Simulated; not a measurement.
# FeCo, PBE: a self-consistent calculation at fixed positions

Program: an electronic-structure code (development build), plane waves with its own PAW datasets. The cell is a known structure type with other elements put in, at an estimated volume. It was generated, and needn't be a real material.

## Input

Lengths are in Å, energies in eV and positions fractional. Keys for the starting density, mixing and convergence are left out.

```yaml
crystal:
  lattice:
    - [2.5444134, 0.0, 0.0]
    - [0.0, 2.5444134, 0.0]
    - [0.0, 0.0, 3.59834394]
  atoms:
    - { symbol: Fe, position: [0.0, 0.0, 0.0], spin: 3.14, spin_axis: [0.0, 0.0, 1.0] }
    - { symbol: Co, position: [0.5, 0.5, 0.5], spin: 2.35, spin_axis: [0.49332, 0.0, -0.86985] }
kpoints:
  mp_grid: { grid: [7, 7, 5], shift: [0.0, 0.0, 0.5] }
magnetization:
  noncollinear: true
  spin_orbit: false
scf:
  occupations: { method: gaussian, width: 0.045 }
hamiltonian:
  pseudopotentials: { kind: paw }
  xc: pbe
basis:
  ecutwfc: 420
```

## Result

The moments were held by a constraint that the input above leaves out: spin_locking {"lock_directions": true}.

- Free energy: -9606.3266 eV per cell, -4803.1633 eV per atom (its zero depends on the PAW datasets)
- Energy extrapolated to zero smearing: -9606.3252 eV per cell
- Valence electrons: 33
- k-points at the start of the run: 30
- Spin: spinor wavefunctions
- Total spin moment of the cell: about (0.0, 0.0, 2.2) μB

Electrons near each atom are the smooth valence density's integral over a sphere (radii in Å: Fe 1.40, Co 1.39). The spheres may overlap, only waves up to 11 Å⁻¹ are summed, and the values aren't ionic charges. The spin moments are the program's own, under a smooth weight round each atom that overlaps its neighbours', so an atom can show some of a neighbour's spin and they needn't add up to the total.

| Atom | Electrons | Spin moment (x, y, z), μB |
|---|---|---|
| Fe 1 | 15.87 | 0.00, 0.00, 2.17 |
| Co 2 | 16.87 | 0.00, 0.00, 0.03 |

Long-wave Fourier components of the smooth valence density, as its integral over the cell times exp(-iG·r), in electrons:

| h k l | d, Å | Re | Im |
|---|---|---|---|
| 0 0 1 | 3.598 | -1.15 | 0.00 |
| 0 1 0 | 2.544 | -1.20 | 0.00 |
| 1 0 0 | 2.544 | -1.20 | 0.00 |
| 0 1 1 | 2.078 | 18.5 | 0.00 |
| 0 1 -1 | 2.078 | 18.5 | 0.00 |
| 1 0 1 | 2.078 | 18.5 | 0.00 |
| 1 0 -1 | 2.078 | 18.5 | 0.00 |
| 0 0 2 | 1.799 | 16.1 | 0.00 |
| 1 1 0 | 1.799 | 16.1 | 0.00 |
| 1 -1 0 | 1.799 | 16.1 | 0.00 |
| 1 1 1 | 1.609 | -1.16 | 0.00 |
| 1 1 -1 | 1.609 | -1.16 | 0.00 |
| 1 -1 1 | 1.609 | -1.16 | 0.00 |
| 1 -1 -1 | 1.609 | -1.16 | 0.00 |
